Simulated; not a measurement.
# BeGa, PBE: a self-consistent calculation at fixed positions

Program: an electronic-structure code (development build), plane waves with its own PAW datasets. The cell is a known structure type with other elements put in, at an estimated volume. It was generated, and needn't be a real material.

## Input

Lengths are in Å, energies in eV and positions fractional. Keys for the starting density, mixing and convergence are left out.

```yaml
crystal:
  lattice:
    - [2.858519, 0.0, 0.0]
    - [0.0, 2.858519, 0.0]
    - [0.0, 0.0, 2.858519]
  atoms:
    - { symbol: Be, position: [0.0, 0.0, 0.0] }
    - { symbol: Ga, position: [0.5, 0.5, 0.5] }
kpoints:
  mp_grid: { grid: [6, 6, 6], shift: [0.5, 0.5, 0.5] }
magnetization:
  spin_polarized: false
scf:
  occupations: { method: fermi_dirac }
  lower_state_search: "off"
hamiltonian:
  pseudopotentials: { kind: paw }
  xc: pbe
basis:
  ecutwfc: 420
```

## Result

- Free energy: -3874.8265 eV per cell, -1937.4133 eV per atom (its zero depends on the PAW datasets)
- Energy extrapolated to zero smearing: -3874.8088 eV per cell
- Valence electrons: 15
- k-points at the start of the run: 10
- Spin: not polarised

Electrons near each atom are the smooth valence density's integral over a sphere (radii in Å: Be 1.31, Ga 1.40). The spheres may overlap, only waves up to 11 Å⁻¹ are summed, and the values aren't ionic charges.

| Atom | Electrons |
|---|---|
| Be 1 | 2.01 |
| Ga 2 | 12.29 |

Long-wave Fourier components of the smooth valence density, as its integral over the cell times exp(-iG·r), in electrons:

| h k l | d, Å | Re | Im |
|---|---|---|---|
| 0 0 1 | 2.858 | -8.36 | 0.00 |
| 0 1 0 | 2.858 | -8.36 | 0.00 |
| 1 0 0 | 2.858 | -8.36 | 0.00 |
| 0 1 1 | 2.021 | 6.98 | 0.00 |
| 0 1 -1 | 2.021 | 6.98 | 0.00 |
| 1 0 1 | 2.021 | 6.98 | 0.00 |
| 1 0 -1 | 2.021 | 6.98 | 0.00 |
| 1 1 0 | 2.021 | 6.98 | 0.00 |
| 1 -1 0 | 2.021 | 6.98 | 0.00 |
| 1 1 1 | 1.650 | -5.94 | 0.00 |
| 1 1 -1 | 1.650 | -5.94 | 0.00 |
| 1 -1 1 | 1.650 | -5.94 | 0.00 |
| 1 -1 -1 | 1.650 | -5.94 | 0.00 |
| 0 0 2 | 1.429 | 5.05 | 0.00 |

This state isn't known to be the ground state.
